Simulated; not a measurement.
# CuCd2P2O8, r2SCAN: a self-consistent calculation at fixed positions

Program: an electronic-structure code (development build), plane waves with its own PAW datasets. The cell is a slab in vacuum. It was generated, and needn't be a real material.

## Input

Lengths are in Å, energies in eV and positions fractional. Keys for the starting density, mixing and convergence are left out.

```yaml
crystal:
  lattice:
    - [5.585803, 0.0, 0.0]
    - [-2.225065, 7.996112, 0.0]
    - [0.0, 0.0, 19.71428183]
  atoms:
    - { symbol: Cu, position: [0.177868, 0.154653, 0.49292079] }
    - { symbol: Cd, position: [0.761016, 0.455082, 0.49092396] }
    - { symbol: Cd, position: [0.593416, 0.850857, 0.49438036] }
    - { symbol: P, position: [0.106066, 0.790673, 0.40702872] }
    - { symbol: P, position: [0.252889, 0.504852, 0.57565551] }
    - { symbol: O, position: [0.096211, 0.636726, 0.58711841] }
    - { symbol: O, position: [0.686436, 0.010243, 0.59297128] }
    - { symbol: O, position: [0.100376, 0.368123, 0.51844552] }
    - { symbol: O, position: [0.266616, 0.937311, 0.46345864] }
    - { symbol: O, position: [0.507451, 0.231061, 0.53870691] }
    - { symbol: O, position: [0.862913, 0.070014, 0.44138502] }
    - { symbol: O, position: [0.867517, 0.715331, 0.43772152] }
    - { symbol: O, position: [0.51527, 0.595384, 0.54540733] }
kpoints:
  mp_grid: { grid: [4, 3, 1], shift: [0.0, 0.5, 0.0] }
magnetization:
  spin_polarized: false
scf:
  occupations: { method: fermi_dirac }
hamiltonian:
  pseudopotentials: { kind: paw }
  xc: r2scan
basis:
  ecutwfc: 500
```

## Result

- Free energy: -29220.4538 eV per cell, -2247.7272 eV per atom (its zero depends on the PAW datasets)
- Energy extrapolated to zero smearing: -29220.2409 eV per cell
- Valence electrons: 117
- k-points at the start of the run: 7
- Spin: not polarised

Electrons near each atom are the smooth valence density's integral over a sphere (radii in Å: Cu 1.40, Cd 1.40, P 1.39, O 0.95). The spheres may overlap, only waves up to 11 Å⁻¹ are summed, and the values aren't ionic charges.

| Atom | Electrons |
|---|---|
| Cu 1 | 18.51 |
| Cd 2 | 18.53 |
| Cd 3 | 18.58 |
| P 4 | 6.49 |
| P 5 | 7.17 |
| O 6 | 5.69 |
| O 7 | 5.21 |
| O 8 | 5.75 |
| O 9 | 5.69 |
| O 10 | 5.40 |
| O 11 | 5.44 |
| O 12 | 5.95 |
| O 13 | 5.83 |

Long-wave Fourier components of the smooth valence density, as the integral over the cell of the density times exp(-iG·r), in electrons:

| h k l | d, Å | Re | Im |
|---|---|---|---|
| 0 0 1 | 19.714 | -111 | 1.51 |
| 0 0 2 | 9.857 | 95.0 | -1.80 |
| 0 1 0 | 7.996 | 3.95 | 1.58 |
| 0 1 1 | 7.410 | -1.38 | -5.25 |
| 0 1 -1 | 7.410 | -5.84 | 5.26 |
| 0 0 3 | 6.571 | -74.0 | 0.13 |
| 0 1 2 | 6.210 | -1.14 | 5.59 |
| 0 1 -2 | 6.210 | 6.62 | -13.7 |
| 1 0 0 | 5.381 | -0.46 | 8.34 |
| 1 0 1 | 5.191 | 3.13 | -13.2 |
| 1 0 -1 | 5.191 | -0.40 | -3.03 |
| 1 -1 0 | 5.149 | 6.13 | 1.03 |
| 0 1 3 | 5.077 | 3.01 | -3.71 |
| 0 1 -3 | 5.077 | -6.41 | 21.6 |

This state isn't known to be the ground state.
